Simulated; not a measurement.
# S2Nb, HSE06: a self-consistent calculation at fixed positions

Program: an electronic-structure code (development build), plane waves with its own PAW datasets. The cell is strained, with displaced atoms. It was generated, and needn't be a real material.

## Input

Lengths are in Å, energies in eV and positions fractional. Keys for the starting density, mixing and convergence are left out.

```yaml
crystal:
  lattice:
    - [3.323711, -0.025156, -0.062683]
    - [1.683742, -2.878695, 0.00931]
    - [0.279276, 0.208174, -14.540708]
  atoms:
    - { symbol: S, position: [0.239418, 0.454549, 0.621732], spin: 0.0 }
    - { symbol: S, position: [0.210823, 0.481794, 0.375549], spin: 0.0 }
    - { symbol: Nb, position: [0.882634, 0.181936, 0.499493], spin: 1.0 }
kpoints:
  mp_grid: { grid: [6, 6, 2], shift: [0, 0, 0] }
magnetization:
  spin_polarized: true
scf:
  occupations: { method: fermi_dirac }
hamiltonian:
  pseudopotentials: { kind: paw }
  xc: hse06
basis:
  ecutwfc: 420
```

## Result

- Free energy: -6361.9176 eV per cell, -2120.6392 eV per atom (its zero depends on the PAW datasets)
- Energy extrapolated to zero smearing: -6361.9145 eV per cell
- Valence electrons: 25
- k-points at the start of the run: 40
- Spin: collinear
- Total spin moment of the cell: about 1.0 μB

Electrons near each atom are the smooth valence density's integral over a sphere (radii in Å: S 1.32, Nb 1.40). The spheres may overlap, only waves up to 11 Å⁻¹ are summed, and the values aren't ionic charges. The spin moments are the program's own, from other spheres that don't overlap.

| Atom | Electrons | Spin moment, μB |
|---|---|---|
| S 1 | 5.27 | 0.00 |
| S 2 | 5.24 | -0.02 |
| Nb 3 | 11.11 | 0.56 |

Long-wave Fourier components of the smooth valence density, as the integral over the cell of the density times exp(-iG·r), in electrons:

| h k l | d, Å | Re | Im |
|---|---|---|---|
| 0 0 1 | 14.528 | -20.8 | -0.11 |
| 0 0 2 | 7.264 | 11.6 | 0.08 |
| 0 0 3 | 4.843 | -3.77 | 0.06 |
| 0 0 4 | 3.632 | 1.17 | -0.13 |
| 0 0 5 | 2.906 | -2.56 | 0.06 |
| 1 1 0 | 2.894 | 4.19 | 2.06 |
| 0 1 0 | 2.865 | -2.06 | -6.73 |
| 1 0 0 | 2.854 | 5.41 | -0.44 |
| 1 1 1 | 2.848 | -4.57 | -0.72 |
| 1 1 -1 | 2.828 | -4.56 | -0.71 |
| 0 1 -1 | 2.826 | 0.45 | 6.30 |
| 1 0 1 | 2.826 | -5.11 | -1.19 |
| 0 1 1 | 2.796 | 0.92 | 6.34 |
| 1 0 -1 | 2.776 | -5.04 | -0.60 |

This state isn't known to be the ground state.
